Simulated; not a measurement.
# PbTe4Ag2Rb2, r2SCAN: a self-consistent calculation at fixed positions

Program: an electronic-structure code (development build), plane waves with its own PAW datasets. The cell is a known structure type with other elements put in, at an estimated volume, with no exact symmetry. It was generated, and needn't be a real material.

## Input

Lengths are in Å, energies in eV and positions fractional. Keys for the starting density, mixing and convergence are left out.

```yaml
crystal:
  lattice:
    - [6.24221381, 0.08980901, 0.0188321]
    - [3.01647713, -7.88912898, -0.0004251]
    - [-0.01886125, -0.00846083, -6.42681848]
  atoms:
    - { symbol: Pb, position: [0.995915, 0.996273, 0.991437] }
    - { symbol: Te, position: [0.14108, 0.215706, 0.242996] }
    - { symbol: Te, position: [0.861929, 0.77963, 0.242741] }
    - { symbol: Te, position: [0.34577, 0.782805, 0.756623] }
    - { symbol: Te, position: [0.649837, 0.220317, 0.758627] }
    - { symbol: Ag, position: [0.001417, 0.002744, 0.498826] }
    - { symbol: Ag, position: [0.48612, 0.006356, 0.007712] }
    - { symbol: Rb, position: [0.499419, 0.50262, 0.262344] }
    - { symbol: Rb, position: [0.98916, 0.499307, 0.754148] }
kpoints:
  mp_grid: { grid: [3, 3, 3], shift: [0.0, 0.0, 0.0] }
magnetization:
  spin_polarized: false
scf:
  occupations: { method: fermi_dirac }
  lower_state_search: "off"
hamiltonian:
  pseudopotentials: { kind: paw }
  xc: r2scan
basis:
  ecutwfc: 500
```

## Result

- Free energy: -61668.0498 eV per cell, -6852.0055 eV per atom (its zero depends on the PAW datasets)
- Energy extrapolated to zero smearing: -61668.0145 eV per cell
- Valence electrons: 134
- k-points at the start of the run: 14
- Spin: not polarised

Electrons near each atom are the smooth valence density's integral over a sphere (radii in Å: Pb 1.40, Te 1.40, Ag 1.40, Rb 1.40). The spheres may overlap, only waves up to 11 Å⁻¹ are summed, and the values aren't ionic charges.

| Atom | Electrons |
|---|---|
| Pb 1 | 12.12 |
| Te 2 | 14.17 |
| Te 3 | 14.16 |
| Te 4 | 14.17 |
| Te 5 | 14.17 |
| Ag 6 | 18.06 |
| Ag 7 | 18.08 |
| Rb 8 | 7.45 |
| Rb 9 | 7.45 |

Long-wave Fourier components of the smooth valence density, as its integral over the cell times exp(-iG·r), in electrons:

| h k l | d, Å | Re | Im |
|---|---|---|---|
| 0 1 0 | 7.932 | 44.2 | -0.60 |
| 0 0 1 | 6.427 | 14.0 | -0.32 |
| 1 0 0 | 5.862 | 13.2 | -1.27 |
| 1 1 0 | 5.753 | 13.1 | -1.28 |
| 0 1 1 | 4.999 | 11.5 | -0.72 |
| 0 1 -1 | 4.987 | 11.0 | 0.20 |
| 1 0 -1 | 4.345 | -19.7 | 15.8 |
| 1 0 1 | 4.317 | -20.6 | -17.4 |
| 1 1 -1 | 4.296 | -21.4 | -21.0 |
| 1 1 1 | 4.277 | -21.1 | 21.5 |
| 1 -1 0 | 4.090 | 8.69 | -3.02 |
| 1 2 0 | 3.981 | 8.13 | -0.01 |
| 0 2 0 | 3.966 | 7.37 | -1.60 |
| 1 -1 -1 | 3.460 | -20.0 | 44.5 |

This state isn't known to be the ground state.
